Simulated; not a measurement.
# Dy2As2, PBE +U: a self-consistent calculation at fixed positions

Program: an electronic-structure code (development build), plane waves with its own PAW datasets. The cell is a known structure type with other elements put in, at an estimated volume. It was generated, and needn't be a real material.

## Input

Lengths are in Å, energies in eV and positions fractional. Keys for the starting density, mixing and convergence are left out.

```yaml
crystal:
  lattice:
    - [5.69319277, 2.84659639, 2.84659639]
    - [2.84659639, 5.69319277, 2.84659639]
    - [2.84659639, 2.84659639, 5.69319277]
  atoms:
    - { symbol: Dy, position: [0.0, 0.0, 0.0], spin: 5.0 }
    - { symbol: Dy, position: [0.5, 0.5, 0.5], spin: -5.0 }
    - { symbol: As, position: [0.25, 0.25, 0.25] }
    - { symbol: As, position: [0.75, 0.75, 0.75] }
kpoints:
  mp_grid: { grid: [5, 5, 5], shift: [0.0, 0.0, 0.0] }
magnetization:
  spin_polarized: true
scf:
  occupations: { method: fermi_dirac, width: 0.0775 }
hamiltonian:
  pseudopotentials: { kind: paw }
  xc: pbe
  hubbard:
    projectors: all-electron-ortho-atomic
    sites: [{ species: Dy, l: f, u_eff: 6.57 }]
basis:
  ecutwfc: 420
```

## Result

- Free energy: -30927.6232 eV per cell, -7731.9058 eV per atom (its zero depends on the PAW datasets)
- Energy extrapolated to zero smearing: -30927.6197 eV per cell
- Valence electrons: 70
- k-points at the start of the run: 63 (the crystal's symmetry wasn't imposed)
- Spin: collinear
- Total spin moment of the cell: about 0.0 μB

Electrons near each atom are the smooth valence density's integral over a sphere (radii in Å: Dy 1.40, As 1.40). The spheres may overlap, only waves up to 11 Å⁻¹ are summed, and the values aren't ionic charges. The spin moments are the program's own, from other spheres that don't overlap.

| Atom | Electrons | Spin moment, μB |
|---|---|---|
| Dy 1 | 17.75 | 5.03 |
| Dy 2 | 17.75 | -5.03 |
| As 3 | 14.31 | 0.00 |
| As 4 | 14.31 | 0.00 |

Long-wave Fourier components of the smooth valence density, as its integral over the cell times exp(-iG·r), in electrons:

| h k l | d, Å | Re | Im |
|---|---|---|---|
| 2 2 2 | 3.287 | 5.07 | 0.00 |
| 0 1 1 | 3.287 | 5.09 | 0.00 |
| 1 0 1 | 3.287 | 5.06 | 0.00 |
| 1 1 0 | 3.287 | 5.06 | 0.00 |
| 1 1 2 | 2.847 | 43.5 | 0.00 |
| 1 2 1 | 2.847 | 43.5 | 0.00 |
| 2 1 1 | 2.847 | 43.5 | 0.00 |
| 2 3 3 | 2.013 | 31.5 | 0.00 |
| 3 2 3 | 2.013 | 31.4 | 0.00 |
| 3 3 2 | 2.013 | 31.4 | 0.00 |
| 0 1 -1 | 2.013 | 31.4 | 0.00 |
| 1 0 -1 | 2.013 | 31.5 | 0.00 |
| 1 -1 0 | 2.013 | 31.5 | 0.00 |
| 3 3 4 | 1.717 | 1.78 | 0.00 |

This state isn't known to be the ground state. An open f shell has many self-consistent states, and a run often ends in a higher one.
